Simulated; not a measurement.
# NiCl2, a composed functional: a self-consistent calculation at fixed positions

Program: an electronic-structure code (development build), plane waves with its own PAW datasets. The cell is strained, with displaced atoms. It was generated, and needn't be a real material.

## Input

Lengths are in Å, energies in eV and positions fractional. Keys for the starting density, mixing and convergence are left out.

```yaml
crystal:
  lattice:
    - [3.539371, -0.120785, 0.083466]
    - [-1.874288, 2.965825, -0.031328]
    - [0.205861, -1.917357, 6.083393]
  atoms:
    - { symbol: Ni, position: [0.070611, 0.992983, 0.990639], spin: 2.0 }
    - { symbol: Cl, position: [0.218054, 0.471997, 0.71133], spin: 0.0 }
    - { symbol: Cl, position: [0.615034, 0.457643, 0.28155], spin: 0.0 }
kpoints:
  mp_grid: { grid: [4, 4, 2], shift: [0, 0, 0] }
magnetization:
  spin_polarized: true
scf:
  occupations: { method: fermi_dirac }
hamiltonian:
  pseudopotentials: { kind: paw }
  xc: { preset: r2scan0, exx: 0.135 }
basis:
  ecutwfc: 500
```

## Result

The hybrid ran on the mesh above. Its free energy and density were then corrected to a 6×6×3 mesh, by adding the change that an r2SCAN run showed between the two meshes.

- Free energy: -8013.0023 eV per cell, -2671.0008 eV per atom (its zero depends on the PAW datasets)
- Valence electrons: 32
- k-points at the start of the run: 20
- Spin: collinear
- Total spin moment of the cell: about 2.0 μB

Electrons near each atom are the smooth valence density's integral over a sphere (radii in Å: Ni 1.38, Cl 1.28). The spheres may overlap, only waves up to 11 Å⁻¹ are summed, and the values aren't ionic charges. The spin moments are the program's own, from other spheres that don't overlap.

| Atom | Electrons | Spin moment, μB |
|---|---|---|
| Ni 1 | 16.89 | 1.69 |
| Cl 2 | 6.19 | 0.12 |
| Cl 3 | 6.22 | 0.10 |

Long-wave Fourier components of the smooth valence density, as its integral over the cell times exp(-iG·r), in electrons:

| h k l | d, Å | Re | Im |
|---|---|---|---|
| 0 0 1 | 6.085 | 13.8 | 0.89 |
| 1 -1 0 | 3.052 | 13.7 | -5.76 |
| 0 0 2 | 3.043 | 6.79 | 1.30 |
| 1 -1 1 | 2.980 | 5.59 | -7.83 |
| 1 0 0 | 2.908 | 10.0 | -6.77 |
| 0 1 -1 | 2.860 | 14.7 | 0.13 |
| 0 1 0 | 2.771 | 6.89 | -0.80 |
| 1 0 -1 | 2.752 | 6.65 | -8.81 |
| 1 -1 -1 | 2.530 | 14.9 | -5.15 |
| 1 0 1 | 2.513 | 15.6 | -1.97 |
| 0 1 -2 | 2.438 | 16.2 | -0.14 |
| 1 -1 2 | 2.413 | 11.7 | -4.16 |
| 0 1 1 | 2.281 | 12.1 | 1.33 |
| 1 0 -2 | 2.236 | 11.9 | -4.91 |

This state isn't known to be the ground state.
